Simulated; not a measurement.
# O3TiCa, PBE: a self-consistent calculation at fixed positions

Program: an electronic-structure code (development build), plane waves with its own PAW datasets. The cell is a known structure type with other elements put in, at an estimated volume. It was generated, and needn't be a real material.

## Input

Lengths are in Å, energies in eV and positions fractional. Keys for the starting density, mixing and convergence are left out.

```yaml
crystal:
  lattice:
    - [3.93273519, 0.0, 0.0]
    - [0.0, 3.93273519, 0.0]
    - [0.0, 0.0, 3.93273519]
  atoms:
    - { symbol: O, position: [0.5, 0.5, 0.0] }
    - { symbol: O, position: [0.0, 0.5, 0.5] }
    - { symbol: O, position: [0.5, 0.0, 0.5] }
    - { symbol: Ti, position: [0.5, 0.5, 0.5] }
    - { symbol: Ca, position: [0.0, 0.0, 0.0] }
kpoints:
  mp_grid: { grid: [5, 5, 5], shift: [0.0, 0.0, 0.0] }
magnetization:
  spin_polarized: false
scf:
  occupations: { method: fermi_dirac }
  lower_state_search: "off"
hamiltonian:
  pseudopotentials: { kind: paw }
  xc: pbe
basis:
  ecutwfc: 420
```

## Result

- Free energy: -6026.7745 eV per cell, -1205.3549 eV per atom (its zero depends on the PAW datasets)
- Energy extrapolated to zero smearing: -6026.7744 eV per cell
- Valence electrons: 40
- k-points at the start of the run: 10
- Spin: not polarised

Electrons near each atom are the smooth valence density's integral over a sphere (radii in Å: O 0.95, Ti 1.40, Ca 1.40). The spheres may overlap, only waves up to 11 Å⁻¹ are summed, and the values aren't ionic charges.

| Atom | Electrons |
|---|---|
| O 1 | 5.71 |
| O 2 | 5.71 |
| O 3 | 5.71 |
| Ti 4 | 11.93 |
| Ca 5 | 8.30 |

Long-wave Fourier components of the smooth valence density, as its integral over the cell times exp(-iG·r), in electrons:

| h k l | d, Å | Re | Im |
|---|---|---|---|
| 0 0 1 | 3.933 | -6.96 | 0.00 |
| 0 1 0 | 3.933 | -6.96 | 0.00 |
| 1 0 0 | 3.933 | -6.96 | 0.00 |
| 0 1 1 | 2.781 | 7.65 | 0.00 |
| 0 1 -1 | 2.781 | 7.65 | 0.00 |
| 1 0 1 | 2.781 | 7.65 | 0.00 |
| 1 0 -1 | 2.781 | 7.65 | 0.00 |
| 1 1 0 | 2.781 | 7.65 | 0.00 |
| 1 -1 0 | 2.781 | 7.65 | 0.00 |
| 1 1 1 | 2.271 | 9.38 | 0.00 |
| 1 1 -1 | 2.271 | 9.38 | 0.00 |
| 1 -1 1 | 2.271 | 9.38 | 0.00 |
| 1 -1 -1 | 2.271 | 9.38 | 0.00 |
| 0 0 2 | 1.966 | 17.0 | 0.00 |

This state isn't known to be the ground state.
